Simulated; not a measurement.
# Sn2Nb6, a composed functional: a self-consistent calculation at fixed positions

Program: an electronic-structure code (development build), plane waves with its own PAW datasets. The cell is a known structure type with other elements put in, then strained and with its atoms displaced. It was generated, and needn't be a real material.

## Input

Lengths are in Å, energies in eV and positions fractional. Keys for the starting density, mixing and convergence are left out.

```yaml
crystal:
  lattice:
    - [5.282557, 0.00449, -0.005401]
    - [0.00449, 5.29035, 0.009472]
    - [-0.005401, 0.009472, 5.283935]
  atoms:
    - { symbol: Sn, position: [0.002269, 0.004379, 0.00072] }
    - { symbol: Sn, position: [0.498131, 0.496623, 0.509265] }
    - { symbol: Nb, position: [0.253147, 0.005408, 0.489641] }
    - { symbol: Nb, position: [0.516703, 0.748388, 0.021429] }
    - { symbol: Nb, position: [0.729222, 0.994731, 0.508503] }
    - { symbol: Nb, position: [0.497065, 0.251538, 0.002745] }
    - { symbol: Nb, position: [0.009242, 0.505056, 0.747769] }
    - { symbol: Nb, position: [0.996977, 0.508226, 0.25723] }
kpoints:
  mp_grid: { grid: [4, 4, 4], shift: [0.5, 0.5, 0.0] }
magnetization:
  spin_polarized: false
scf:
  occupations: { method: gaussian, width: 0.0345 }
  lower_state_search: "off"
hamiltonian:
  pseudopotentials: { kind: paw }
  xc: { exchange: { pbe: 0.79, slater: 0.21 }, correlation: pbesol }
basis:
  ecutwfc: 420
```

## Result

- Free energy: -39147.9721 eV per cell, -4893.4965 eV per atom (its zero depends on the PAW datasets)
- Energy extrapolated to zero smearing: -39147.9675 eV per cell
- Valence electrons: 106
- k-points at the start of the run: 32
- Spin: not polarised

Electrons near each atom are the smooth valence density's integral over a sphere (radii in Å: Sn 1.40, Nb 1.40). The spheres may overlap, only waves up to 11 Å⁻¹ are summed, and the values aren't ionic charges.

| Atom | Electrons |
|---|---|
| Sn 1 | 12.61 |
| Sn 2 | 12.65 |
| Nb 3 | 11.50 |
| Nb 4 | 11.48 |
| Nb 5 | 11.49 |
| Nb 6 | 11.47 |
| Nb 7 | 11.46 |
| Nb 8 | 11.46 |

Long-wave Fourier components of the smooth valence density, as its integral over the cell times exp(-iG·r), in electrons:

| h k l | d, Å | Re | Im |
|---|---|---|---|
| 0 1 0 | 5.290 | -0.19 | 0.30 |
| 0 0 1 | 5.284 | -0.67 | -1.08 |
| 1 0 0 | 5.282 | -1.55 | 0.11 |
| 0 1 1 | 3.745 | 3.96 | -0.87 |
| 1 1 0 | 3.741 | -0.25 | 0.89 |
| 1 0 -1 | 3.740 | 3.58 | 0.15 |
| 1 -1 0 | 3.735 | 3.00 | -0.43 |
| 1 0 1 | 3.732 | 3.11 | 1.39 |
| 0 1 -1 | 3.732 | 1.66 | 0.56 |
| 1 -1 -1 | 3.056 | 2.72 | -0.14 |
| 1 1 1 | 3.055 | -0.82 | 0.05 |
| 1 1 -1 | 3.052 | 3.31 | -1.01 |
| 1 -1 1 | 3.044 | 1.34 | 0.41 |
| 0 2 0 | 2.645 | 26.1 | -1.08 |

This state isn't known to be the ground state.
